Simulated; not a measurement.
# N3Cl3Sr6, PBE: a self-consistent calculation at fixed positions

Program: an electronic-structure code (development build), plane waves with its own PAW datasets. The cell is a slab in vacuum. It was generated, and needn't be a real material.

## Input

Lengths are in Å, energies in eV and positions fractional. Keys for the starting density, mixing and convergence are left out.

```yaml
crystal:
  lattice:
    - [6.756969, 0.0, 0.0]
    - [1.226706, -7.247593, 0.0]
    - [0.0, 0.0, 15.114404]
  atoms:
    - { symbol: "N", position: [0.066138, 0.442741, 0.116259] }
    - { symbol: "N", position: [0.595441, 0.380267, 0.242154] }
    - { symbol: "N", position: [0.133973, 0.321057, 0.368995] }
    - { symbol: Cl, position: [0.81245, 0.970636, 0.05033] }
    - { symbol: Cl, position: [0.326695, 0.915, 0.177345] }
    - { symbol: Cl, position: [0.856733, 0.855554, 0.305381] }
    - { symbol: Sr, position: [0.189433, 0.688428, 0.012356] }
    - { symbol: Sr, position: [0.712707, 0.633559, 0.138425] }
    - { symbol: Sr, position: [0.235482, 0.565694, 0.265943] }
    - { symbol: Sr, position: [0.438209, 0.258534, 0.093641] }
    - { symbol: Sr, position: [0.957418, 0.203613, 0.221959] }
    - { symbol: Sr, position: [0.485265, 0.133932, 0.348472] }
kpoints:
  mp_grid: { grid: [3, 3, 1], shift: [0.0, 0.5, 0.0] }
magnetization:
  spin_polarized: false
scf:
  occupations: { method: fermi_dirac }
  lower_state_search: "off"
hamiltonian:
  pseudopotentials: { kind: paw }
  xc: pbe
basis:
  ecutwfc: 420
```

## Result

- Free energy: -25665.6256 eV per cell, -2138.8021 eV per atom (its zero depends on the PAW datasets)
- Energy extrapolated to zero smearing: -25665.4408 eV per cell
- Valence electrons: 96
- k-points at the start of the run: 5
- Spin: not polarised

Electrons near each atom are the smooth valence density's integral over a sphere (radii in Å: N 1.02, Cl 1.28, Sr 1.40). The spheres may overlap, only waves up to 11 Å⁻¹ are summed, and the values aren't ionic charges.

| Atom | Electrons |
|---|---|
| N 1 | 4.59 |
| N 2 | 4.59 |
| N 3 | 4.44 |
| Cl 4 | 6.22 |
| Cl 5 | 6.25 |
| Cl 6 | 6.22 |
| Sr 7 | 8.00 |
| Sr 8 | 8.07 |
| Sr 9 | 8.10 |
| Sr 10 | 8.06 |
| Sr 11 | 8.09 |
| Sr 12 | 8.04 |

Long-wave Fourier components of the smooth valence density, as the integral over the cell of the density times exp(-iG·r), in electrons:

| h k l | d, Å | Re | Im |
|---|---|---|---|
| 0 0 1 | 15.114 | 26.5 | -67.0 |
| 0 0 2 | 7.557 | -17.3 | -16.1 |
| 0 1 0 | 7.248 | -4.21 | -5.85 |
| 1 0 0 | 6.662 | 1.51 | -6.91 |
| 0 1 1 | 6.535 | -12.9 | 12.2 |
| 0 1 -1 | 6.535 | 4.53 | 5.15 |
| 1 0 1 | 6.096 | -0.70 | -0.41 |
| 1 0 -1 | 6.096 | 4.35 | -0.72 |
| 1 1 0 | 5.372 | -4.99 | 16.9 |
| 0 1 2 | 5.231 | 6.96 | 13.5 |
| 0 1 -2 | 5.231 | -1.41 | 1.50 |
| 1 1 1 | 5.062 | 11.8 | 8.91 |
| 1 1 -1 | 5.062 | -0.79 | -0.44 |
| 0 0 3 | 5.038 | 7.57 | -3.98 |

This state isn't known to be the ground state.
